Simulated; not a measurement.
# FeSr7O8, PBE +U: a self-consistent calculation at fixed positions

Program: an electronic-structure code (development build), plane waves with its own PAW datasets. The cell is a crystal's, with a point defect. It was generated, and needn't be a real material.

## Input

Lengths are in Å, energies in eV and positions fractional. Keys for the starting density, mixing and convergence are left out.

```yaml
crystal:
  lattice:
    - [0.0, 5.18641703, 5.18641703]
    - [5.18641703, 0.0, 5.18641703]
    - [5.18641703, 5.18641703, 0.0]
  atoms:
    - { symbol: Fe, position: [0.0, 0.0, 0.0], spin: 4.0 }
    - { symbol: Sr, position: [0.0, 0.0, 0.5] }
    - { symbol: Sr, position: [0.0, 0.5, 0.0] }
    - { symbol: Sr, position: [0.0, 0.5, 0.5] }
    - { symbol: Sr, position: [0.5, 0.0, 0.0] }
    - { symbol: Sr, position: [0.5, 0.0, 0.5] }
    - { symbol: Sr, position: [0.5, 0.5, 0.0] }
    - { symbol: Sr, position: [0.5, 0.5, 0.5] }
    - { symbol: O, position: [0.25, 0.25, 0.25] }
    - { symbol: O, position: [0.25, 0.25, 0.75] }
    - { symbol: O, position: [0.25, 0.75, 0.25] }
    - { symbol: O, position: [0.25, 0.75, 0.75] }
    - { symbol: O, position: [0.75, 0.25, 0.25] }
    - { symbol: O, position: [0.75, 0.25, 0.75] }
    - { symbol: O, position: [0.75, 0.75, 0.25] }
    - { symbol: O, position: [0.75, 0.75, 0.75] }
kpoints:
  mp_grid: { grid: [3, 3, 3], shift: [0.0, 0.0, 0.0] }
magnetization:
  spin_polarized: true
scf:
  occupations: { method: fermi_dirac, width: 0.0132 }
hamiltonian:
  pseudopotentials: { kind: paw }
  xc: pbe
  hubbard:
    projectors: all-electron-ortho-atomic
    sites: [{ species: Fe, l: d, u_eff: 4.71 }]
basis:
  ecutwfc: 420
```

## Result

- Free energy: -33847.1032 eV per cell, -2115.4439 eV per atom (its zero depends on the PAW datasets)
- Energy extrapolated to zero smearing: -33847.1032 eV per cell
- Valence electrons: 134
- k-points at the start of the run: 14 (the crystal's symmetry wasn't imposed)
- Spin: collinear
- Total spin moment of the cell: about 4.0 μB

Electrons near each atom are the smooth valence density's integral over a sphere (radii in Å: Fe 1.40, Sr 1.40, O 0.95). The spheres may overlap, only waves up to 11 Å⁻¹ are summed, and the values aren't ionic charges. The spin moments are the program's own, from other spheres that don't overlap.

| Atom | Electrons | Spin moment, μB |
|---|---|---|
| Fe 1 | 14.54 | 3.71 |
| Sr 2 | 8.12 | 0.00 |
| Sr 3 | 8.12 | 0.00 |
| Sr 4 | 8.12 | 0.00 |
| Sr 5 | 8.12 | 0.00 |
| Sr 6 | 8.12 | 0.00 |
| Sr 7 | 8.12 | 0.00 |
| Sr 8 | 8.13 | 0.00 |
| O 9 | 5.62 | 0.00 |
| O 10 | 5.58 | 0.01 |
| O 11 | 5.59 | 0.02 |
| O 12 | 5.58 | 0.01 |
| O 13 | 5.58 | 0.01 |
| O 14 | 5.59 | 0.02 |
| O 15 | 5.58 | 0.01 |
| O 16 | 5.62 | 0.00 |

Eigenvalues of the Hubbard occupation matrices (spin up; spin down):

- Fe 1 3d: 1.00 1.00 1.00 1.00 1.00; 0.02 0.02 0.06 0.09 0.99

Long-wave Fourier components of the smooth valence density, as its integral over the cell times exp(-iG·r), in electrons:

| h k l | d, Å | Re | Im |
|---|---|---|---|
| 0 1 0 | 5.989 | 6.46 | 0.00 |
| 1 0 0 | 5.989 | 6.46 | 0.00 |
| 1 1 1 | 5.989 | 6.46 | 0.00 |
| 0 0 1 | 5.989 | 6.46 | 0.00 |
| 0 1 1 | 5.186 | 6.37 | 0.00 |
| 1 0 1 | 5.186 | 6.46 | 0.00 |
| 1 1 0 | 5.186 | 6.37 | 0.00 |
| 1 1 2 | 3.667 | 6.61 | 0.00 |
| 1 2 1 | 3.667 | 6.55 | 0.00 |
| 1 -1 0 | 3.667 | 6.61 | 0.00 |
| 2 1 1 | 3.667 | 6.61 | 0.00 |
| 0 1 -1 | 3.667 | 6.61 | 0.00 |
| 1 0 -1 | 3.667 | 6.55 | 0.00 |
| 1 2 2 | 3.127 | 6.52 | 0.00 |

This state isn't known to be the ground state.
